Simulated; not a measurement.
# W2P2, a composed functional +U: a self-consistent calculation at fixed positions

Program: an electronic-structure code (development build), plane waves with its own PAW datasets. The cell is a known structure type with other elements put in, at an estimated volume. It was generated, and needn't be a real material.

## Input

Lengths are in Å, energies in eV and positions fractional. Keys for the starting density, mixing and convergence are left out.

```yaml
crystal:
  lattice:
    - [0.0, 3.34848317, 0.0]
    - [3.34848317, 0.0, 0.0]
    - [1.67424209, 1.67424209, -5.73018702]
  atoms:
    - { symbol: W, position: [0.0, 0.0, 0.0] }
    - { symbol: W, position: [0.75, 0.25, 0.5] }
    - { symbol: P, position: [0.5, 0.5, 0.0] }
    - { symbol: P, position: [0.25, 0.75, 0.5] }
kpoints:
  mp_grid: { grid: [6, 6, 3], shift: [0.5, 0.5, 0.0] }
magnetization:
  spin_polarized: false
scf:
  occupations: { method: gaussian, width: 0.0777 }
  lower_state_search: "off"
hamiltonian:
  pseudopotentials: { kind: paw }
  xc: { exchange: { slater: 0.73, pbe: 0.27 }, correlation: lda }
  hubbard:
    projectors: all-electron-ortho-atomic
    sites: [{ species: W, l: d, u_eff: 2.05 }]
basis:
  ecutwfc: 420
```

## Result

- Free energy: -21912.9827 eV per cell, -5478.2457 eV per atom (its zero depends on the PAW datasets)
- Energy extrapolated to zero smearing: -21912.9803 eV per cell
- Valence electrons: 38
- k-points at the start of the run: 33
- Spin: not polarised

Electrons near each atom are the smooth valence density's integral over a sphere (radii in Å: W 1.40, P 1.39). The spheres may overlap, only waves up to 11 Å⁻¹ are summed, and the values aren't ionic charges.

| Atom | Electrons |
|---|---|
| W 1 | 12.63 |
| W 2 | 12.63 |
| P 3 | 5.15 |
| P 4 | 5.15 |

Eigenvalues of the Hubbard occupation matrices (for one spin):

- W 1 5d: 0.44 0.48 0.54 0.59 0.59
- W 2 5d: 0.44 0.48 0.54 0.59 0.59

Long-wave Fourier components of the smooth valence density, as its integral over the cell times exp(-iG·r), in electrons:

| h k l | d, Å | Re | Im |
|---|---|---|---|
| 0 1 0 | 3.214 | 5.88 | -5.88 |
| 0 1 1 | 3.214 | 5.88 | 5.88 |
| 1 0 0 | 3.214 | 5.88 | 5.88 |
| 1 0 1 | 3.214 | 5.88 | -5.88 |
| 0 0 2 | 2.865 | 17.2 | 0.00 |
| 0 1 2 | 2.518 | 4.70 | -4.70 |
| 0 1 -1 | 2.518 | 4.70 | 4.70 |
| 1 0 2 | 2.518 | 4.70 | 4.70 |
| 1 0 -1 | 2.518 | 4.70 | -4.70 |
| 1 1 0 | 2.188 | 10.4 | 0.00 |
| 1 1 2 | 2.188 | 10.4 | 0.00 |
| 1 -1 1 | 2.188 | 10.4 | 0.00 |
| 1 -1 -1 | 2.188 | 10.4 | 0.00 |
| 0 1 -2 | 1.891 | 3.22 | -3.22 |

This state isn't known to be the ground state.
